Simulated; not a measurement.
# Ni2Si6Te8, PBE +U: a self-consistent calculation at fixed positions

Program: an electronic-structure code (development build), plane waves with its own PAW datasets. The cell is a known structure type with other elements put in, then strained and with its atoms displaced. It was generated, and needn't be a real material.

## Input

Lengths are in Å, energies in eV and positions fractional. Keys for the starting density, mixing and convergence are left out.

```yaml
crystal:
  lattice:
    - [-3.033044, 8.877349, 6.023328]
    - [6.049424, 0.009625, -0.022703]
    - [3.052294, 2.964797, -6.022227]
  atoms:
    - { symbol: Ni, position: [0.000344, 0.006791, 0.993578], spin: 2.0 }
    - { symbol: Ni, position: [0.490467, 0.002024, 0.509375], spin: 2.0 }
    - { symbol: Si, position: [0.246531, 0.490828, 0.239791] }
    - { symbol: Si, position: [0.746879, 0.479998, 0.760788] }
    - { symbol: Te, position: [0.3176, 0.138221, 0.548471] }
    - { symbol: Te, position: [0.813195, 0.078349, 0.066302] }
    - { symbol: Te, position: [0.438007, 0.877827, 0.174603] }
    - { symbol: Te, position: [0.933636, 0.87338, 0.697956] }
    - { symbol: Te, position: [0.056866, 0.650304, 0.300929] }
    - { symbol: Te, position: [0.570625, 0.623963, 0.808482] }
    - { symbol: Te, position: [0.177224, 0.339208, 0.967706] }
    - { symbol: Te, position: [0.680228, 0.372947, 0.454267] }
    - { symbol: Si, position: [0.118955, 0.739083, 0.645392] }
    - { symbol: Si, position: [0.621238, 0.760795, 0.106097] }
    - { symbol: Si, position: [0.403483, 0.23438, 0.89338] }
    - { symbol: Si, position: [0.867021, 0.241512, 0.386148] }
kpoints:
  mp_grid: { grid: [2, 4, 3], shift: [0.5, 0.0, 0.5] }
magnetization:
  spin_polarized: true
scf:
  occupations: { method: fermi_dirac, width: 0.0877 }
hamiltonian:
  pseudopotentials: { kind: paw }
  xc: pbe
  hubbard:
    sites: [{ species: Ni, l: d, u_eff: 5.09 }]
    projectors: all-electron-ortho-atomic
basis:
  ecutwfc: 420
```

## Result

- Free energy: -71322.1904 eV per cell, -4457.6369 eV per atom (its zero depends on the PAW datasets)
- Energy extrapolated to zero smearing: -71322.0423 eV per cell
- Valence electrons: 188
- k-points at the start of the run: 12
- Spin: collinear, with every site's spin moment under 0.01 μB

Electrons near each atom are the smooth valence density's integral over a sphere (radii in Å: Ni 1.38, Si 1.40, Te 1.40). The spheres may overlap, only waves up to 11 Å⁻¹ are summed, and the values aren't ionic charges.

| Atom | Electrons |
|---|---|
| Ni 1 | 17.96 |
| Ni 2 | 17.67 |
| Si 3 | 3.35 |
| Si 4 | 3.33 |
| Te 5 | 14.19 |
| Te 6 | 14.22 |
| Te 7 | 14.28 |
| Te 8 | 14.21 |
| Te 9 | 14.13 |
| Te 10 | 14.26 |
| Te 11 | 14.23 |
| Te 12 | 14.19 |
| Si 13 | 3.13 |
| Si 14 | 3.38 |
| Si 15 | 3.37 |
| Si 16 | 3.14 |

Long-wave Fourier components of the smooth valence density, as its integral over the cell times exp(-iG·r), in electrons:

| h k l | d, Å | Re | Im |
|---|---|---|---|
| 1 0 0 | 10.624 | -0.24 | 1.43 |
| 0 0 1 | 6.637 | 3.29 | 0.05 |
| 1 0 -1 | 6.011 | 36.2 | 1.60 |
| 1 -1 -1 | 5.420 | 29.2 | 6.98 |
| 0 1 0 | 5.388 | 33.6 | 0.14 |
| 2 0 0 | 5.312 | 30.5 | 0.41 |
| 1 0 1 | 5.311 | 25.1 | -1.89 |
| 0 1 1 | 5.271 | 5.36 | 2.37 |
| 1 -1 0 | 5.243 | 7.14 | -3.59 |
| 2 -1 -1 | 4.481 | 5.36 | -0.24 |
| 1 1 0 | 4.461 | -2.46 | 1.30 |
| 2 0 -1 | 4.456 | 1.08 | -6.01 |
| 1 1 1 | 4.238 | 26.8 | 1.46 |
| 2 -1 0 | 4.225 | 28.0 | 5.29 |

This state isn't known to be the ground state.
